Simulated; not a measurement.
# SrB6, a composed functional: a self-consistent calculation at fixed positions

Program: an electronic-structure code (development build), plane waves with its own PAW datasets. The cell is strained, with displaced atoms. It was generated, and needn't be a real material.

## Input

Lengths are in Å, energies in eV and positions fractional. Keys for the starting density, mixing and convergence are left out.

```yaml
crystal:
  lattice:
    - [4.069741, -0.021691, 0.03224]
    - [-0.021691, 4.205325, -0.041743]
    - [0.03224, -0.041743, 4.195753]
  atoms:
    - { symbol: Sr, position: [0.029793, 0.973527, 0.999898] }
    - { symbol: B, position: [0.469298, 0.530926, 0.194715] }
    - { symbol: B, position: [0.454397, 0.458866, 0.802591] }
    - { symbol: B, position: [0.209459, 0.554655, 0.506133] }
    - { symbol: B, position: [0.803505, 0.485597, 0.497487] }
    - { symbol: B, position: [0.504639, 0.201204, 0.472797] }
    - { symbol: B, position: [0.526231, 0.891211, 0.529944] }
kpoints:
  mp_grid: { grid: [3, 3, 3], shift: [0, 0, 0] }
magnetization:
  spin_polarized: false
scf:
  occupations: { method: gaussian, width: 0.0112 }
hamiltonian:
  pseudopotentials: { kind: paw }
  xc:
    exchange: pbe
    correlation: pbe
    exx: { coeff: 0.488, omega: 0.231 }
basis:
  ecutwfc: 420
```

## Result

The hybrid ran on the mesh above. Its free energy and density were then corrected to a 5×4×4 mesh, by adding the change that a PBE run showed between the two meshes.

- Free energy: -4484.6980 eV per cell, -640.6711 eV per atom (its zero depends on the PAW datasets)
- Valence electrons: 28
- k-points at the start of the run: 14
- Spin: not polarised

Electrons near each atom are the smooth valence density's integral over a sphere (radii in Å: Sr 1.40, B 1.15). The spheres may overlap, only waves up to 11 Å⁻¹ are summed, and the values aren't ionic charges.

| Atom | Electrons |
|---|---|
| Sr 1 | 8.11 |
| B 2 | 3.37 |
| B 3 | 3.38 |
| B 4 | 3.59 |
| B 5 | 3.27 |
| B 6 | 3.91 |
| B 7 | 3.39 |

Long-wave Fourier components of the smooth valence density, as its integral over the cell times exp(-iG·r), in electrons:

| h k l | d, Å | Re | Im |
|---|---|---|---|
| 0 1 0 | 4.205 | 0.47 | 0.79 |
| 0 0 1 | 4.195 | -0.41 | 0.07 |
| 1 0 0 | 4.069 | -0.52 | -1.81 |
| 0 1 -1 | 2.999 | 4.60 | 0.82 |
| 1 0 1 | 2.944 | 5.62 | -1.25 |
| 0 1 1 | 2.941 | 4.83 | 0.98 |
| 1 -1 0 | 2.939 | 4.07 | -1.40 |
| 1 1 0 | 2.909 | 5.07 | 1.45 |
| 1 0 -1 | 2.898 | 5.16 | -1.29 |
| 1 -1 1 | 2.436 | 5.90 | -0.74 |
| 1 1 -1 | 2.393 | 5.49 | -0.31 |
| 1 1 1 | 2.388 | 4.94 | -0.70 |
| 1 -1 -1 | 2.379 | 5.66 | -0.73 |
| 0 2 0 | 2.102 | 4.46 | 0.73 |

This state isn't known to be the ground state.
